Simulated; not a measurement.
# YCdMg4Tl4, a composed functional: a self-consistent calculation at fixed positions

Program: an electronic-structure code (development build), plane waves with its own PAW datasets. The cell is a stack of two films. It was generated, and needn't be a real material.

## Input

Lengths are in Å, energies in eV and positions fractional. Keys for the starting density, mixing and convergence are left out.

```yaml
crystal:
  lattice:
    - [3.60829, 0.044167, 0.025807]
    - [-0.044167, -3.632871, 0.024832]
    - [0.133771, -0.128715, 19.048622]
  atoms:
    - { symbol: "Y", position: [0.723201, 0.085593, 0.060066] }
    - { symbol: Cd, position: [0.243638, 0.599505, 0.155319] }
    - { symbol: Mg, position: [0.949947, 0.513977, 0.263221] }
    - { symbol: Mg, position: [0.918415, 0.651835, 0.446049] }
    - { symbol: Mg, position: [0.89678, 0.58028, 0.642668] }
    - { symbol: Mg, position: [0.951022, 0.608902, 0.819222] }
    - { symbol: Tl, position: [0.455433, 0.126772, 0.367922] }
    - { symbol: Tl, position: [0.430485, 0.074735, 0.549019] }
    - { symbol: Tl, position: [0.392264, 0.080668, 0.734205] }
    - { symbol: Tl, position: [0.41771, 0.008431, 0.91657] }
kpoints:
  mp_grid: { grid: [5, 5, 1], shift: [0.0, 0.5, 0.0] }
magnetization:
  spin_polarized: false
scf:
  occupations: { method: fermi_dirac, width: 0.0193 }
  lower_state_search: "off"
hamiltonian:
  pseudopotentials: { kind: paw }
  xc:
    exchange: { pbe: { weight: 1.0, kappa: 1.284, mu: 0.2629 } }
    correlation: lyp
basis:
  ecutwfc: 420
```

## Result

- Free energy: -65968.2871 eV per cell, -6596.8287 eV per atom (its zero depends on the PAW datasets)
- Energy extrapolated to zero smearing: -65968.2835 eV per cell
- Valence electrons: 123
- k-points at the start of the run: 13
- Spin: not polarised

Electrons near each atom are the smooth valence density's integral over a sphere (radii in Å: Y 1.40, Cd 1.40, Mg 1.40, Tl 1.40). The spheres may overlap, only waves up to 11 Å⁻¹ are summed, and the values aren't ionic charges.

| Atom | Electrons |
|---|---|
| Y 1 | 8.88 |
| Cd 2 | 18.95 |
| Mg 3 | 9.02 |
| Mg 4 | 8.90 |
| Mg 5 | 8.85 |
| Mg 6 | 8.90 |
| Tl 7 | 11.44 |
| Tl 8 | 11.40 |
| Tl 9 | 11.46 |
| Tl 10 | 11.38 |

Long-wave Fourier components of the smooth valence density, as its integral over the cell times exp(-iG·r), in electrons:

| h k l | d, Å | Re | Im |
|---|---|---|---|
| 0 0 1 | 19.046 | -2.06 | -3.25 |
| 0 0 2 | 9.523 | -7.05 | -5.92 |
| 0 0 3 | 6.349 | -11.6 | -6.72 |
| 0 0 4 | 4.761 | -13.3 | 5.98 |
| 0 0 5 | 3.809 | -0.71 | 9.86 |
| 0 1 0 | 3.632 | -2.71 | 6.92 |
| 1 0 0 | 3.607 | -2.31 | -11.0 |
| 0 1 1 | 3.577 | 2.69 | 19.1 |
| 0 1 -1 | 3.558 | -2.36 | -12.5 |
| 1 0 1 | 3.554 | -7.04 | -11.1 |
| 1 0 -1 | 3.535 | 4.32 | -1.96 |
| 0 1 2 | 3.409 | 24.7 | 8.42 |
| 1 0 2 | 3.389 | -18.2 | 5.07 |
| 0 1 -2 | 3.378 | 14.6 | -16.3 |

This state isn't known to be the ground state.
